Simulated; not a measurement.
# Ba2NH, a composed functional: a self-consistent calculation at fixed positions

Program: an electronic-structure code (development build), plane waves with its own PAW datasets. The cell is a crystal's, with a point defect. It was generated, and needn't be a real material.

## Input

Lengths are in Å, energies in eV and positions fractional. Keys for the starting density, mixing and convergence are left out.

```yaml
crystal:
  lattice:
    - [4.158777, 0.012474, -0.03128]
    - [-2.068586, 3.546093, -0.003873]
    - [-0.060276, -2.406447, 6.899606]
  atoms:
    - { symbol: Ba, position: [0.527124, 0.028067, 0.517087] }
    - { symbol: "N", position: [0.176552, 0.435309, 0.71547] }
    - { symbol: Ba, position: [0.77002, 0.547658, 0.295212] }
    - { symbol: H, position: [0.971691, 0.000918, 0.017127] }
kpoints:
  mp_grid: { grid: [5, 5, 3], shift: [0.0, 0.5, 0.5] }
magnetization:
  spin_polarized: false
scf:
  occupations: { method: fermi_dirac }
  lower_state_search: "off"
hamiltonian:
  pseudopotentials: { kind: paw }
  xc:
    exchange: { pbe: { weight: 1.0, kappa: 1.201, mu: 0.2698 } }
    correlation: pbesol
basis:
  ecutwfc: 420
```

## Result

- Free energy: -12435.7784 eV per cell, -3108.9446 eV per atom (its zero depends on the PAW datasets)
- Energy extrapolated to zero smearing: -12435.7327 eV per cell
- Valence electrons: 26
- k-points at the start of the run: 38
- Spin: not polarised

Electrons near each atom are the smooth valence density's integral over a sphere (radii in Å: Ba 1.40, N 1.02, H 0.66). The spheres may overlap, only waves up to 11 Å⁻¹ are summed, and the values aren't ionic charges.

| Atom | Electrons |
|---|---|
| Ba 1 | 7.75 |
| N 2 | 4.40 |
| Ba 3 | 7.65 |
| H 4 | 0.55 |

Long-wave Fourier components of the smooth valence density, as its integral over the cell times exp(-iG·r), in electrons:

| h k l | d, Å | Re | Im |
|---|---|---|---|
| 0 0 1 | 6.886 | -10.1 | -2.03 |
| 1 0 0 | 3.534 | -1.17 | 1.82 |
| 1 -1 0 | 3.531 | -2.98 | -0.30 |
| 0 1 -1 | 3.507 | -4.28 | -0.15 |
| 0 0 2 | 3.443 | -1.88 | -0.19 |
| 1 0 -1 | 3.418 | -2.78 | -1.60 |
| 1 -1 1 | 3.374 | -2.68 | -0.92 |
| 0 1 0 | 3.348 | -2.37 | -1.00 |
| 1 -1 -1 | 2.952 | 10.3 | 1.52 |
| 0 1 -2 | 2.942 | 10.6 | 1.07 |
| 1 0 1 | 2.927 | 9.41 | -0.05 |
| 1 0 -2 | 2.739 | -1.06 | 0.80 |
| 1 -1 2 | 2.695 | 0.49 | 0.30 |
| 0 1 1 | 2.679 | 1.31 | 0.40 |

This state isn't known to be the ground state.
